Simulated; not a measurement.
# Sb2Ca4, PBE: a self-consistent calculation at fixed positions

Program: an electronic-structure code (development build), plane waves with its own PAW datasets. The cell is strained, with displaced atoms. It was generated, and needn't be a real material.

## Input

Lengths are in Å, energies in eV and positions fractional. Keys for the starting density, mixing and convergence are left out.

```yaml
crystal:
  lattice:
    - [0.076227, 4.889926, -0.003879]
    - [4.830057, 0.076227, 0.022114]
    - [2.414502, 2.489854, -8.215916]
  atoms:
    - { symbol: Sb, position: [0.169111, 0.162994, 0.703823] }
    - { symbol: Ca, position: [0.694204, 0.654458, 0.660606] }
    - { symbol: Ca, position: [0.300535, 0.317232, 0.339903] }
    - { symbol: Ca, position: [0.52361, 0.016367, 0.012383] }
    - { symbol: Ca, position: [0.01033, 0.476022, 0.018816] }
    - { symbol: Sb, position: [0.808753, 0.788415, 0.300038] }
kpoints:
  mp_grid: { grid: [4, 4, 3], shift: [0.0, 0.5, 0.5] }
magnetization:
  spin_polarized: false
scf:
  occupations: { method: fermi_dirac }
  lower_state_search: "off"
hamiltonian:
  pseudopotentials: { kind: paw }
  xc: pbe
basis:
  ecutwfc: 420
```

## Result

- Free energy: -20241.1318 eV per cell, -3373.5220 eV per atom (its zero depends on the PAW datasets)
- Energy extrapolated to zero smearing: -20241.1136 eV per cell
- Valence electrons: 70
- k-points at the start of the run: 24
- Spin: not polarised

Electrons near each atom are the smooth valence density's integral over a sphere (radii in Å: Sb 1.40, Ca 1.40). The spheres may overlap, only waves up to 11 Å⁻¹ are summed, and the values aren't ionic charges.

| Atom | Electrons |
|---|---|
| Sb 1 | 13.16 |
| Ca 2 | 8.38 |
| Ca 3 | 8.41 |
| Ca 4 | 8.43 |
| Ca 5 | 8.43 |
| Sb 6 | 13.21 |

Long-wave Fourier components of the smooth valence density, as its integral over the cell times exp(-iG·r), in electrons:

| h k l | d, Å | Re | Im |
|---|---|---|---|
| 0 0 1 | 8.225 | 0.07 | -1.63 |
| 1 0 1 | 4.688 | 8.24 | 1.22 |
| 1 0 0 | 4.683 | 5.15 | 1.25 |
| 0 1 0 | 4.644 | 1.65 | -1.14 |
| 0 1 1 | 4.621 | 10.7 | 0.39 |
| 0 0 2 | 4.112 | -10.6 | -2.30 |
| 1 0 2 | 3.652 | -5.21 | -0.59 |
| 1 0 -1 | 3.645 | -8.03 | -0.67 |
| 0 1 -1 | 3.640 | -7.44 | -4.11 |
| 0 1 2 | 3.607 | -4.71 | -2.18 |
| 1 1 1 | 3.490 | 18.1 | 7.31 |
| 1 -1 0 | 3.382 | 19.6 | -0.91 |
| 1 1 0 | 3.219 | -31.7 | -2.61 |
| 1 1 2 | 3.207 | -13.2 | 3.20 |

This state isn't known to be the ground state.
